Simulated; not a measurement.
# RhTe4SnRb2, a composed functional: a self-consistent calculation at fixed positions

Program: an electronic-structure code (development build), plane waves with its own PAW datasets. The cell is a known structure type with other elements put in, at an estimated volume. It was generated, and needn't be a real material.

## Input

Lengths are in Å, energies in eV and positions fractional. Keys for the starting density, mixing and convergence are left out.

```yaml
crystal:
  lattice:
    - [-4.387087, 4.387087, 3.679928]
    - [4.387087, -4.387087, 3.679928]
    - [4.387087, 4.387087, -3.679928]
  atoms:
    - { symbol: Rh, position: [0.0, 0.0, 0.0] }
    - { symbol: Te, position: [0.4297, 0.4297, 0.3422] }
    - { symbol: Te, position: [0.5703, 0.9125, 0.0] }
    - { symbol: Te, position: [0.0875, 0.0875, 0.6578] }
    - { symbol: Te, position: [0.9125, 0.5703, 0.0] }
    - { symbol: Sn, position: [0.5, 0.5, 0.0] }
    - { symbol: Rb, position: [0.0, 0.5, 0.5] }
    - { symbol: Rb, position: [0.5, 0.0, 0.5] }
kpoints:
  mp_grid: { grid: [2, 2, 2], shift: [0, 0, 0] }
magnetization:
  spin_polarized: false
scf:
  occupations: { method: fermi_dirac }
hamiltonian:
  pseudopotentials: { kind: paw }
  xc:
    exchange: hjs_pbesol
    correlation: pbesol
    exx: { coeff: 0.25, omega: 0.282 }
basis:
  ecutwfc: 420
```

## Result

The hybrid ran on the mesh above. Its free energy and density were then corrected to a 3×3×3 mesh, by adding the change that a PBEsol run showed between the two meshes.

- Free energy: -46509.9115 eV per cell, -5813.7389 eV per atom (its zero depends on the PAW datasets)
- Valence electrons: 113
- k-points at the start of the run: 4
- Spin: not polarised

Electrons near each atom are the smooth valence density's integral over a sphere (radii in Å: Rh 1.40, Te 1.40, Sn 1.40, Rb 1.40). The spheres may overlap, only waves up to 11 Å⁻¹ are summed, and the values aren't ionic charges.

| Atom | Electrons |
|---|---|
| Rh 1 | 15.89 |
| Te 2 | 14.08 |
| Te 3 | 14.08 |
| Te 4 | 14.08 |
| Te 5 | 14.08 |
| Sn 6 | 12.22 |
| Rb 7 | 7.46 |
| Rb 8 | 7.46 |

Long-wave Fourier components of the smooth valence density, as its integral over the cell times exp(-iG·r), in electrons:

| h k l | d, Å | Re | Im |
|---|---|---|---|
| 0 0 1 | 6.204 | 25.3 | 0.00 |
| 1 -1 0 | 6.204 | 25.3 | 0.00 |
| 0 1 0 | 5.639 | 1.85 | 0.00 |
| 0 1 -1 | 5.639 | 1.85 | 0.00 |
| 1 0 0 | 5.639 | 1.85 | 0.00 |
| 1 0 -1 | 5.639 | 1.85 | 0.00 |
| 1 -1 1 | 4.387 | 9.20 | 0.00 |
| 1 -1 -1 | 4.387 | 9.20 | 0.00 |
| 1 1 -1 | 3.680 | -11.6 | 0.00 |
| 0 1 1 | 3.463 | 3.44 | 31.0 |
| 0 1 -2 | 3.463 | 3.44 | 31.0 |
| 1 0 1 | 3.463 | 3.44 | 31.0 |
| 1 0 -2 | 3.463 | 3.44 | 31.0 |
| 1 -2 0 | 3.463 | 3.44 | 31.0 |

This state isn't known to be the ground state.
